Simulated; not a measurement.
# LiGa2Pd, r2SCAN: a self-consistent calculation at fixed positions

Program: an electronic-structure code (development build), plane waves with its own PAW datasets. The cell is disordered. It was generated, and needn't be a real material.

## Input

Lengths are in Å, energies in eV and positions fractional. Keys for the starting density, mixing and convergence are left out.

```yaml
crystal:
  lattice:
    - [3.777797, 0.576444, 0.228474]
    - [0.100092, 3.74631, -0.259504]
    - [0.175543, 0.627426, 4.181563]
  atoms:
    - { symbol: Li, position: [0.586212, 0.132315, 0.858749] }
    - { symbol: Ga, position: [0.466139, 0.475671, 0.358126] }
    - { symbol: Ga, position: [0.037927, 0.02916, 0.396079] }
    - { symbol: Pd, position: [0.005196, 0.555489, 0.972208] }
kpoints:
  mp_grid: { grid: [5, 5, 4], shift: [0.0, 0.0, 0.5] }
magnetization:
  spin_polarized: false
scf:
  occupations: { method: fermi_dirac, width: 0.077 }
  lower_state_search: "off"
hamiltonian:
  pseudopotentials: { kind: paw }
  xc: r2scan
basis:
  ecutwfc: 500
```

## Result

- Free energy: -14772.2124 eV per cell, -3693.0531 eV per atom (its zero depends on the PAW datasets)
- Energy extrapolated to zero smearing: -14772.1978 eV per cell
- Valence electrons: 47
- k-points at the start of the run: 50
- Spin: not polarised

Electrons near each atom are the smooth valence density's integral over a sphere (radii in Å: Li 1.40, Ga 1.40, Pd 1.40). The spheres may overlap, only waves up to 11 Å⁻¹ are summed, and the values aren't ionic charges.

| Atom | Electrons |
|---|---|
| Li 1 | 3.20 |
| Ga 2 | 12.38 |
| Ga 3 | 12.29 |
| Pd 4 | 17.43 |

Long-wave Fourier components of the smooth valence density, as its integral over the cell times exp(-iG·r), in electrons:

| h k l | d, Å | Re | Im |
|---|---|---|---|
| 0 0 1 | 4.192 | 0.45 | -10.4 |
| 1 0 0 | 3.748 | 11.6 | -3.87 |
| 0 1 0 | 3.693 | -11.2 | -0.37 |
| 1 0 1 | 2.961 | 5.52 | 5.40 |
| 1 1 0 | 2.878 | 5.60 | 5.54 |
| 0 1 1 | 2.859 | -12.7 | 5.74 |
| 0 1 -1 | 2.691 | -8.93 | 4.12 |
| 1 0 -1 | 2.653 | 11.3 | 0.87 |
| 1 1 1 | 2.534 | -21.8 | -6.82 |
| 1 -1 0 | 2.438 | 5.22 | -3.42 |
| 1 1 -1 | 2.239 | -16.5 | 16.1 |
| 1 -1 1 | 2.137 | -17.9 | -15.2 |
| 0 0 2 | 2.096 | 7.52 | 18.1 |
| 1 -1 -1 | 2.079 | -19.1 | 9.62 |

This state isn't known to be the ground state.
